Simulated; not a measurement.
# Au2Rb2I6, PBEsol: a self-consistent calculation at fixed positions

Program: an electronic-structure code (development build), plane waves with its own PAW datasets. The cell is a slab in vacuum. It was generated, and needn't be a real material.

## Input

Lengths are in Å, energies in eV and positions fractional. Keys for the starting density, mixing and convergence are left out.

```yaml
crystal:
  lattice:
    - [7.786413, 0.0, 0.0]
    - [4.050372, -6.985943, 0.0]
    - [0.0, 0.0, 23.1967986]
  atoms:
    - { symbol: Au, position: [0.031979, 0.020398, 0.36642988] }
    - { symbol: Au, position: [0.732305, 0.65334, 0.52297415] }
    - { symbol: Rb, position: [0.059265, 0.929135, 0.60713806] }
    - { symbol: Rb, position: [0.387909, 0.372481, 0.43251418] }
    - { symbol: I, position: [0.897193, 0.373369, 0.41766035] }
    - { symbol: I, position: [0.074644, 0.457367, 0.62669581] }
    - { symbol: I, position: [0.505036, 0.033359, 0.63357013] }
    - { symbol: I, position: [0.347979, 0.904245, 0.41052181] }
    - { symbol: I, position: [0.862663, 0.84553, 0.48179469] }
    - { symbol: I, position: [0.535588, 0.539615, 0.56970982] }
kpoints:
  mp_grid: { grid: [3, 3, 1], shift: [0.5, 0.0, 0.0] }
magnetization:
  spin_polarized: false
scf:
  occupations: { method: fermi_dirac }
  lower_state_search: "off"
hamiltonian:
  pseudopotentials: { kind: paw }
  xc: pbesol
efield:
  axis: 3
  dipole_correction: true
  amplitude: 0.091
basis:
  ecutwfc: 420
```

## Result

- Free energy: -77044.3892 eV per cell, -7704.4389 eV per atom (its zero depends on the PAW datasets)
- Energy extrapolated to zero smearing: -77044.2901 eV per cell
- Valence electrons: 158
- k-points at the start of the run: 5
- Spin: not polarised

Electrons near each atom are the smooth valence density's integral over a sphere (radii in Å: Au 1.40, Rb 1.40, I 1.40). The spheres may overlap, only waves up to 11 Å⁻¹ are summed, and the values aren't ionic charges.

| Atom | Electrons |
|---|---|
| Au 1 | 17.86 |
| Au 2 | 18.01 |
| Rb 3 | 7.44 |
| Rb 4 | 7.42 |
| I 5 | 15.05 |
| I 6 | 14.96 |
| I 7 | 14.97 |
| I 8 | 15.19 |
| I 9 | 15.20 |
| I 10 | 15.22 |

Long-wave Fourier components of the smooth valence density, as the integral over the cell of the density times exp(-iG·r), in electrons:

| h k l | d, Å | Re | Im |
|---|---|---|---|
| 0 0 1 | 23.197 | -130 | 3.06 |
| 0 0 2 | 11.598 | 62.7 | -1.54 |
| 0 0 3 | 7.732 | 6.17 | -4.73 |
| 0 1 0 | 6.986 | 4.65 | 16.7 |
| 1 1 0 | 6.866 | -11.2 | -25.0 |
| 1 0 0 | 6.736 | 12.8 | 11.4 |
| 0 1 1 | 6.689 | -1.82 | -34.7 |
| 0 1 -1 | 6.689 | 5.00 | -3.03 |
| 1 1 1 | 6.584 | -6.13 | -2.96 |
| 1 1 -1 | 6.584 | 25.2 | 44.5 |
| 1 0 1 | 6.469 | -11.2 | -32.0 |
| 1 0 -1 | 6.469 | -5.39 | 1.00 |
| 0 1 2 | 5.984 | -7.66 | 47.4 |
| 0 1 -2 | 5.984 | -22.2 | -0.63 |

This state isn't known to be the ground state.
